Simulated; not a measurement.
# CdZnF2, a composed functional: a self-consistent calculation at fixed positions

Program: an electronic-structure code (development build), plane waves with its own PAW datasets. The cell is a known structure type with other elements put in, at an estimated volume. It was generated, and needn't be a real material.

## Input

Lengths are in Å, energies in eV and positions fractional. Keys for the starting density, mixing and convergence are left out.

```yaml
crystal:
  lattice:
    - [2.877709, 1.674339, 0.0]
    - [2.877709, -1.674339, 0.0]
    - [0.125343, 0.0, -5.698747]
  atoms:
    - { symbol: Cd, position: [0.0, 0.0, 0.0] }
    - { symbol: Zn, position: [0.5, 0.5, 0.5] }
    - { symbol: F, position: [0.3343, 0.3343, 0.2067] }
    - { symbol: F, position: [0.6657, 0.6657, 0.7933] }
kpoints:
  mp_grid: { grid: [6, 6, 3], shift: [0.0, 0.0, 0.0] }
magnetization:
  spin_polarized: false
scf:
  occupations: { method: fermi_dirac, width: 0.132 }
  lower_state_search: "off"
hamiltonian:
  pseudopotentials: { kind: paw }
  xc:
    exchange: { pbe: { weight: 1.0, kappa: 0.511, mu: 0.2059 } }
    correlation: lyp
basis:
  ecutwfc: 420
```

## Result

- Free energy: -13152.1022 eV per cell, -3288.0255 eV per atom (its zero depends on the PAW datasets)
- Energy extrapolated to zero smearing: -13152.0736 eV per cell
- Valence electrons: 46
- k-points at the start of the run: 34
- Spin: not polarised

Electrons near each atom are the smooth valence density's integral over a sphere (radii in Å: Cd 1.40, Zn 1.40, F 0.96). The spheres may overlap, only waves up to 11 Å⁻¹ are summed, and the values aren't ionic charges.

| Atom | Electrons |
|---|---|
| Cd 1 | 18.76 |
| Zn 2 | 11.38 |
| F 3 | 6.74 |
| F 4 | 6.74 |

Long-wave Fourier components of the smooth valence density, as its integral over the cell times exp(-iG·r), in electrons:

| h k l | d, Å | Re | Im |
|---|---|---|---|
| 0 0 1 | 5.699 | 10.4 | 0.00 |
| 0 1 0 | 2.894 | -0.46 | 0.00 |
| 1 0 0 | 2.894 | -0.46 | 0.00 |
| 1 1 0 | 2.877 | 16.1 | 0.00 |
| 0 0 2 | 2.849 | 12.2 | 0.00 |
| 0 1 1 | 2.592 | 10.1 | 0.00 |
| 1 0 1 | 2.592 | 10.1 | 0.00 |
| 1 1 1 | 2.591 | 11.4 | 0.00 |
| 0 1 -1 | 2.569 | 26.6 | 0.00 |
| 1 0 -1 | 2.569 | 26.6 | 0.00 |
| 1 1 -1 | 2.546 | -5.32 | 0.00 |
| 1 1 2 | 2.047 | 23.3 | 0.00 |
| 0 1 2 | 2.042 | 2.89 | 0.00 |
| 1 0 2 | 2.042 | 2.89 | 0.00 |

This state isn't known to be the ground state.
